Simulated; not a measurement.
# Ga2Na2As4K4, PBEsol: a self-consistent calculation at fixed positions

Program: an electronic-structure code (development build), plane waves with its own PAW datasets. The cell is a slab in vacuum. It was generated, and needn't be a real material.

## Input

Lengths are in Å, energies in eV and positions fractional. Keys for the starting density, mixing and convergence are left out.

```yaml
crystal:
  lattice:
    - [6.850398, 0.0, 0.0]
    - [3.076171, -7.966012, 0.0]
    - [0.0, 0.0, 15.200166]
  atoms:
    - { symbol: Ga, position: [0.471669, 0.089137, 0.093956] }
    - { symbol: Ga, position: [0.397905, 0.209077, 0.306089] }
    - { symbol: Na, position: [0.88544, 0.244814, 0.307355] }
    - { symbol: Na, position: [0.947011, 0.081485, 0.09255] }
    - { symbol: As, position: [0.7982, 0.828571, 0.038776] }
    - { symbol: As, position: [0.062536, 0.46785, 0.366519] }
    - { symbol: As, position: [0.550458, 0.290384, 0.161738] }
    - { symbol: As, position: [0.323517, 0.993092, 0.231729] }
    - { symbol: K, position: [0.025549, 0.452232, 0.124028] }
    - { symbol: K, position: [0.831363, 0.847887, 0.27863] }
    - { symbol: K, position: [0.38766, 0.681033, 0.070128] }
    - { symbol: K, position: [0.462528, 0.595427, 0.339578] }
kpoints:
  mp_grid: { grid: [3, 3, 1], shift: [0.5, 0.5, 0.0] }
magnetization:
  spin_polarized: false
scf:
  occupations: { method: fermi_dirac }
  lower_state_search: "off"
hamiltonian:
  pseudopotentials: { kind: paw }
  xc: pbesol
basis:
  ecutwfc: 420
```

## Result

- Free energy: -35755.3782 eV per cell, -2979.6149 eV per atom (its zero depends on the PAW datasets)
- Energy extrapolated to zero smearing: -35755.2327 eV per cell
- Valence electrons: 140
- k-points at the start of the run: 5
- Spin: not polarised

Electrons near each atom are the smooth valence density's integral over a sphere (radii in Å: Ga 1.40, Na 1.40, As 1.40, K 1.40). The spheres may overlap, only waves up to 11 Å⁻¹ are summed, and the values aren't ionic charges.

| Atom | Electrons |
|---|---|
| Ga 1 | 12.08 |
| Ga 2 | 11.94 |
| Na 3 | 8.29 |
| Na 4 | 8.30 |
| As 5 | 13.83 |
| As 6 | 13.83 |
| As 7 | 14.16 |
| As 8 | 14.04 |
| K 9 | 7.83 |
| K 10 | 7.83 |
| K 11 | 7.82 |
| K 12 | 7.80 |

Long-wave Fourier components of the smooth valence density, as its integral over the cell times exp(-iG·r), in electrons:

| h k l | d, Å | Re | Im |
|---|---|---|---|
| 0 0 1 | 15.200 | 32.2 | -99.7 |
| 0 1 0 | 7.966 | 11.5 | -18.3 |
| 0 0 2 | 7.600 | -22.5 | -18.1 |
| 0 1 1 | 7.056 | 0.19 | -0.79 |
| 0 1 -1 | 7.056 | 46.2 | 13.8 |
| 1 0 0 | 6.391 | -11.4 | -2.47 |
| 1 1 0 | 6.191 | -24.7 | 15.7 |
| 1 0 1 | 5.891 | -19.2 | 24.2 |
| 1 0 -1 | 5.891 | -2.29 | 1.04 |
| 1 1 1 | 5.733 | 6.38 | 26.7 |
| 1 1 -1 | 5.733 | -7.19 | -5.01 |
| 0 1 2 | 5.499 | -6.53 | -0.71 |
| 0 1 -2 | 5.499 | -0.94 | 47.0 |
| 0 0 3 | 5.067 | 23.1 | -21.2 |

This state isn't known to be the ground state.
